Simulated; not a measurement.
# P2SrNi2, PBE0: a self-consistent calculation at fixed positions

Program: an electronic-structure code (development build), plane waves with its own PAW datasets. The cell is a known structure type with other elements put in, at an estimated volume. It was generated, and needn't be a real material.

## Input

Lengths are in Å, energies in eV and positions fractional. Keys for the starting density, mixing and convergence are left out.

```yaml
crystal:
  lattice:
    - [0.0, 3.952936, 0.0]
    - [3.952936, 0.0, 0.0]
    - [1.976468, 1.976468, -5.456972]
  atoms:
    - { symbol: P, position: [0.375, 0.375, 0.25] }
    - { symbol: P, position: [0.625, 0.625, 0.75] }
    - { symbol: Sr, position: [0.0, 0.0, 0.0] }
    - { symbol: Ni, position: [0.75, 0.25, 0.5] }
    - { symbol: Ni, position: [0.25, 0.75, 0.5] }
kpoints:
  mp_grid: { grid: [3, 3, 2], shift: [0, 0, 0] }
magnetization:
  spin_polarized: false
scf:
  occupations: { method: methfessel_paxton, width: 0.0752 }
hamiltonian:
  pseudopotentials: { kind: paw }
  xc: pbe0
basis:
  ecutwfc: 420
```

## Result

The hybrid ran on the mesh above. Its free energy and density were then corrected to a 5×5×4 mesh, by adding the change that a PBE run showed between the two meshes.

- Free energy: -16737.9700 eV per cell, -3347.5940 eV per atom (its zero depends on the PAW datasets)
- Valence electrons: 56
- k-points at the start of the run: 8
- Spin: not polarised

Electrons near each atom are the smooth valence density's integral over a sphere (radii in Å: P 1.39, Sr 1.40, Ni 1.38). The spheres may overlap, only waves up to 11 Å⁻¹ are summed, and the values aren't ionic charges.

| Atom | Electrons |
|---|---|
| P 1 | 4.55 |
| P 2 | 4.55 |
| Sr 3 | 8.07 |
| Ni 4 | 17.72 |
| Ni 5 | 17.72 |

Long-wave Fourier components of the smooth valence density, as its integral over the cell times exp(-iG·r), in electrons:

| h k l | d, Å | Re | Im |
|---|---|---|---|
| 0 0 1 | 5.457 | -25.3 | 0.00 |
| 0 1 0 | 3.717 | 2.18 | 0.00 |
| 0 1 1 | 3.717 | 2.17 | 0.00 |
| 1 0 0 | 3.717 | 2.18 | 0.00 |
| 1 0 1 | 3.717 | 2.17 | 0.00 |
| 1 1 1 | 2.795 | -19.3 | 0.00 |
| 1 -1 0 | 2.795 | -19.3 | 0.00 |
| 0 0 2 | 2.728 | 27.2 | 0.00 |
| 0 1 2 | 2.677 | 5.80 | 0.00 |
| 0 1 -1 | 2.677 | 5.80 | 0.00 |
| 1 0 2 | 2.677 | 5.80 | 0.00 |
| 1 0 -1 | 2.677 | 5.80 | 0.00 |
| 1 1 0 | 2.488 | 28.2 | 0.00 |
| 1 1 2 | 2.488 | 28.2 | 0.00 |

This state isn't known to be the ground state.
